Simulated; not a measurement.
# Te4Au2Br2, PBE: a self-consistent calculation at fixed positions

Program: an electronic-structure code (development build), plane waves with its own PAW datasets. The cell is a known structure type with other elements put in, at an estimated volume. It was generated, and needn't be a real material.

## Input

Lengths are in Å, energies in eV and positions fractional. Keys for the starting density, mixing and convergence are left out.

```yaml
crystal:
  lattice:
    - [4.051814, 0.0, 0.0]
    - [2.025907, -5.980457, 0.0]
    - [0.0, 0.0, -8.842428]
  atoms:
    - { symbol: Te, position: [0.61077, 0.77846, 0.94839] }
    - { symbol: Te, position: [0.38923, 0.22154, 0.44839] }
    - { symbol: Te, position: [0.38923, 0.22154, 0.05161] }
    - { symbol: Te, position: [0.61077, 0.77846, 0.55161] }
    - { symbol: Au, position: [0.08659, 0.82682, 0.75] }
    - { symbol: Au, position: [0.91341, 0.17318, 0.25] }
    - { symbol: Br, position: [0.8391, 0.3218, 0.75] }
    - { symbol: Br, position: [0.1609, 0.6782, 0.25] }
kpoints:
  mp_grid: { grid: [5, 3, 2], shift: [0.5, 0.5, 0.0] }
magnetization:
  spin_polarized: false
scf:
  occupations: { method: fermi_dirac }
  lower_state_search: "off"
hamiltonian:
  pseudopotentials: { kind: paw }
  xc: pbe
basis:
  ecutwfc: 420
```

## Result

- Free energy: -59786.2702 eV per cell, -7473.2838 eV per atom (its zero depends on the PAW datasets)
- Energy extrapolated to zero smearing: -59786.2625 eV per cell
- Valence electrons: 116
- k-points at the start of the run: 16
- Spin: not polarised

Electrons near each atom are the smooth valence density's integral over a sphere (radii in Å: Te 1.40, Au 1.40, Br 1.40). The spheres may overlap, only waves up to 11 Å⁻¹ are summed, and the values aren't ionic charges.

| Atom | Electrons |
|---|---|
| Te 1 | 14.04 |
| Te 2 | 14.04 |
| Te 3 | 14.04 |
| Te 4 | 14.04 |
| Au 5 | 17.92 |
| Au 6 | 17.92 |
| Br 7 | 6.03 |
| Br 8 | 6.03 |

Long-wave Fourier components of the smooth valence density, as the integral over the cell of the density times exp(-iG·r), in electrons:

| h k l | d, Å | Re | Im |
|---|---|---|---|
| 0 1 0 | 5.981 | 20.2 | 0.00 |
| 0 1 1 | 4.954 | -34.5 | 0.00 |
| 0 1 -1 | 4.954 | 34.5 | 0.00 |
| 0 0 2 | 4.421 | -0.95 | 0.00 |
| 1 0 0 | 3.838 | -6.09 | 0.00 |
| 1 1 0 | 3.838 | -6.08 | 0.00 |
| 0 1 2 | 3.555 | -3.03 | 0.00 |
| 0 1 -2 | 3.555 | -3.03 | 0.00 |
| 1 0 1 | 3.520 | -1.08 | 0.00 |
| 1 0 -1 | 3.520 | 1.08 | 0.00 |
| 1 1 1 | 3.520 | 1.08 | 0.00 |
| 1 1 -1 | 3.520 | -1.08 | 0.00 |
| 0 2 0 | 2.990 | -51.7 | 0.00 |
| 1 0 2 | 2.898 | -44.3 | 0.00 |

This state isn't known to be the ground state.
